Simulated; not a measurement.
# K2H2Cl2, r2SCAN: a self-consistent calculation at fixed positions

Program: an electronic-structure code (development build), plane waves with its own PAW datasets. The cell is a known structure type with other elements put in, then strained and with its atoms displaced. It was generated, and needn't be a real material.

## Input

Lengths are in Å, energies in eV and positions fractional. Keys for the starting density, mixing and convergence are left out.

```yaml
crystal:
  lattice:
    - [4.421949, -0.023767, -0.023928]
    - [-0.023767, 4.433616, -0.021232]
    - [-0.039095, -0.03469, 7.318173]
  atoms:
    - { symbol: K, position: [0.95884, 0.456252, 0.250439] }
    - { symbol: K, position: [0.530951, 0.981422, 0.782044] }
    - { symbol: H, position: [0.980742, 0.033642, 0.956572] }
    - { symbol: H, position: [0.552518, 0.509731, 0.033482] }
    - { symbol: Cl, position: [0.935939, 0.529943, 0.658955] }
    - { symbol: Cl, position: [0.504525, 0.862396, 0.308194] }
kpoints:
  mp_grid: { grid: [4, 4, 3], shift: [0.0, 0.5, 0.0] }
magnetization:
  spin_polarized: false
scf:
  occupations: { method: fermi_dirac, width: 0.0283 }
  lower_state_search: "off"
hamiltonian:
  pseudopotentials: { kind: paw }
  xc: r2scan
basis:
  ecutwfc: 500
```

## Result

- Free energy: -5286.0830 eV per cell, -881.0138 eV per atom (its zero depends on the PAW datasets)
- Energy extrapolated to zero smearing: -5286.0743 eV per cell
- Valence electrons: 34
- k-points at the start of the run: 24
- Spin: not polarised

Electrons near each atom are the smooth valence density's integral over a sphere (radii in Å: K 1.40, H 0.66, Cl 1.28). The spheres may overlap, only waves up to 11 Å⁻¹ are summed, and the values aren't ionic charges.

| Atom | Electrons |
|---|---|
| K 1 | 7.88 |
| K 2 | 7.85 |
| H 3 | 0.49 |
| H 4 | 0.46 |
| Cl 5 | 6.17 |
| Cl 6 | 6.13 |

Long-wave Fourier components of the smooth valence density, as its integral over the cell times exp(-iG·r), in electrons:

| h k l | d, Å | Re | Im |
|---|---|---|---|
| 0 0 1 | 7.318 | -2.35 | -0.65 |
| 0 1 0 | 4.433 | -1.58 | 3.79 |
| 1 0 0 | 4.422 | -0.35 | 5.54 |
| 0 1 -1 | 3.808 | 2.39 | -7.14 |
| 1 0 -1 | 3.803 | -0.82 | 2.90 |
| 0 1 1 | 3.776 | 2.94 | 3.63 |
| 1 0 1 | 3.766 | -2.78 | -3.81 |
| 0 0 2 | 3.659 | -15.2 | 1.32 |
| 1 -1 0 | 3.148 | -14.5 | 2.57 |
| 1 1 0 | 3.114 | -14.5 | -6.11 |
| 1 -1 -1 | 2.893 | -0.17 | 0.45 |
| 1 -1 1 | 2.891 | 4.89 | 0.40 |
| 1 1 -1 | 2.880 | 7.20 | 2.22 |
| 1 1 1 | 2.850 | -1.90 | -0.12 |

This state isn't known to be the ground state.
